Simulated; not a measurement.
# Na4O8Co2Ge2, RPBE: a self-consistent calculation at fixed positions

Program: an electronic-structure code (development build), plane waves with its own PAW datasets. The cell matches entry 1530341 of the Crystallography Open Database, at 1.046 times its volume per atom.

## Input

Lengths are in Å, energies in eV and positions fractional. Keys for the starting density, mixing and convergence are left out.

```yaml
crystal:
  lattice:
    - [5.40633172, 0.0, 0.0]
    - [-5.4073673, 7.28367407, 0.0]
    - [0.0, 0.0, 5.68857778]
  atoms:
    - { symbol: Na, position: [0.7346, 0.2504, 0.3212] }
    - { symbol: Na, position: [0.7346, 0.7504, 0.6788] }
    - { symbol: O, position: [0.1475, 0.2229, 0.3818] }
    - { symbol: O, position: [0.1475, 0.7229, 0.6182] }
    - { symbol: O, position: [0.9686, 0.5471, 0.1547] }
    - { symbol: O, position: [0.9686, 0.0471, 0.8453] }
    - { symbol: O, position: [0.3182, 0.9518, 0.2047] }
    - { symbol: O, position: [0.3182, 0.4518, 0.7953] }
    - { symbol: Na, position: [0.4829, 0.4862, 0.1804] }
    - { symbol: Na, position: [0.4829, 0.9862, 0.8196] }
    - { symbol: Co, position: [0.0, 0.0, 0.1855] }
    - { symbol: Co, position: [0.0, 0.5, 0.8145] }
    - { symbol: O, position: [0.6079, 0.7733, 0.2925] }
    - { symbol: O, position: [0.6079, 0.2733, 0.7075] }
    - { symbol: Ge, position: [0.2512, 0.2451, 0.6845] }
    - { symbol: Ge, position: [0.2512, 0.7451, 0.3155] }
kpoints:
  mp_grid: { grid: [4, 3, 3], shift: [0.0, 0.0, 0.0] }
magnetization:
  spin_polarized: false
scf:
  occupations: { method: gaussian, width: 0.1851 }
  lower_state_search: "off"
hamiltonian:
  pseudopotentials: { kind: paw }
  xc: rpbe
basis:
  ecutwfc: 420
```

## Result

- Free energy: -29374.1286 eV per cell, -1835.8830 eV per atom (its zero depends on the PAW datasets)
- Energy extrapolated to zero smearing: -29373.8635 eV per cell
- Valence electrons: 146
- k-points at the start of the run: 14
- Spin: not polarised

Electrons near each atom are the smooth valence density's integral over a sphere (radii in Å: Na 1.40, O 0.95, Co 1.39, Ge 1.40). The spheres may overlap, only waves up to 11 Å⁻¹ are summed, and the values aren't ionic charges.

| Atom | Electrons |
|---|---|
| Na 1 | 8.34 |
| Na 2 | 8.34 |
| O 3 | 5.72 |
| O 4 | 5.72 |
| O 5 | 5.73 |
| O 6 | 5.73 |
| O 7 | 5.71 |
| O 8 | 5.71 |
| Na 9 | 8.40 |
| Na 10 | 8.40 |
| Co 11 | 16.62 |
| Co 12 | 16.62 |
| O 13 | 5.72 |
| O 14 | 5.72 |
| Ge 15 | 14.68 |
| Ge 16 | 14.68 |

Long-wave Fourier components of the smooth valence density, as its integral over the cell times exp(-iG·r), in electrons:

| h k l | d, Å | Re | Im |
|---|---|---|---|
| 0 0 1 | 5.689 | 0.45 | 0.00 |
| 0 1 1 | 4.483 | 14.6 | -16.4 |
| 0 1 -1 | 4.483 | -14.6 | 16.4 |
| 1 -2 0 | 4.341 | 21.8 | 16.6 |
| 1 0 0 | 4.341 | 16.3 | -18.5 |
| 1 -1 1 | 3.919 | 0.10 | -3.19 |
| 1 -1 -1 | 3.919 | -0.10 | 3.19 |
| 0 2 0 | 3.642 | 3.76 | 0.91 |
| 1 -2 1 | 3.451 | 4.58 | -5.08 |
| 1 -2 -1 | 3.451 | 4.58 | -5.08 |
| 1 0 1 | 3.451 | 7.18 | 4.13 |
| 1 0 -1 | 3.451 | 7.18 | 4.13 |
| 0 2 1 | 3.067 | 44.4 | 1.55 |
| 0 2 -1 | 3.067 | 44.4 | 1.55 |

This state isn't known to be the ground state.
